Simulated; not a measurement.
# MnO2H2, a composed functional: a self-consistent calculation at fixed positions

Program: an electronic-structure code (development build), plane waves with its own PAW datasets. The cell is strained, with displaced atoms. It was generated, and needn't be a real material.

## Input

Lengths are in Å, energies in eV and positions fractional. Keys for the starting density, mixing and convergence are left out.

```yaml
crystal:
  lattice:
    - [1.613876, 2.75301, -0.006023]
    - [-1.583025, 2.735198, -0.022567]
    - [0.022806, -0.022754, 4.368407]
  atoms:
    - { symbol: Mn, position: [0.999542, 0.01544, 0.013663], spin: 4.5 }
    - { symbol: O, position: [0.363812, 0.317615, 0.230939] }
    - { symbol: O, position: [0.665989, 0.65365, 0.765105] }
    - { symbol: H, position: [0.297856, 0.337605, 0.434172] }
    - { symbol: H, position: [0.682965, 0.671535, 0.535649] }
kpoints:
  mp_grid: { grid: [4, 4, 3], shift: [0, 0, 0] }
magnetization:
  spin_polarized: true
scf:
  occupations: { method: fermi_dirac, width: 0.0239 }
hamiltonian:
  pseudopotentials: { kind: paw }
  xc: { exchange: pbesol, correlation: pbesol, exx: { coeff: 0.151 } }
basis:
  ecutwfc: 420
```

## Result

The hybrid ran on the mesh above. Its free energy and density were then corrected to a 6×7×4 mesh, by adding the change that a PBEsol run showed between the two meshes.

- Free energy: -5029.6706 eV per cell, -1005.9341 eV per atom (its zero depends on the PAW datasets)
- Valence electrons: 29
- k-points at the start of the run: 26
- Spin: collinear
- Total spin moment of the cell: about 5.0 μB

Electrons near each atom are the smooth valence density's integral over a sphere (radii in Å: Mn 1.40, O 0.95, H 0.66). The spheres may overlap, only waves up to 11 Å⁻¹ are summed, and the values aren't ionic charges. The spin moments are the program's own, from other spheres that don't overlap.

| Atom | Electrons | Spin moment, μB |
|---|---|---|
| Mn 1 | 14.56 | 4.03 |
| O 2 | 6.00 | 0.04 |
| O 3 | 5.86 | 0.05 |
| H 4 | 1.23 | 0.00 |
| H 5 | 0.96 | 0.01 |

Long-wave Fourier components of the smooth valence density, as its integral over the cell times exp(-iG·r), in electrons:

| h k l | d, Å | Re | Im |
|---|---|---|---|
| 0 0 1 | 4.368 | 12.1 | -1.13 |
| 1 0 0 | 2.776 | 4.58 | 0.45 |
| 0 1 0 | 2.749 | 5.15 | -1.34 |
| 1 1 0 | 2.744 | 5.61 | -0.90 |
| 1 0 1 | 2.347 | 2.38 | -0.20 |
| 0 1 -1 | 2.341 | 15.4 | 0.30 |
| 1 0 -1 | 2.339 | 14.8 | 0.16 |
| 1 1 -1 | 2.335 | 2.03 | 0.00 |
| 1 1 1 | 2.313 | 15.5 | -1.41 |
| 0 1 1 | 2.312 | 2.03 | -2.23 |
| 0 0 2 | 2.184 | 1.93 | -1.48 |
| 0 1 -2 | 1.722 | 9.15 | 0.84 |
| 1 0 2 | 1.720 | 8.47 | -1.17 |
| 1 1 -2 | 1.718 | 7.51 | 0.46 |

This state isn't known to be the ground state.
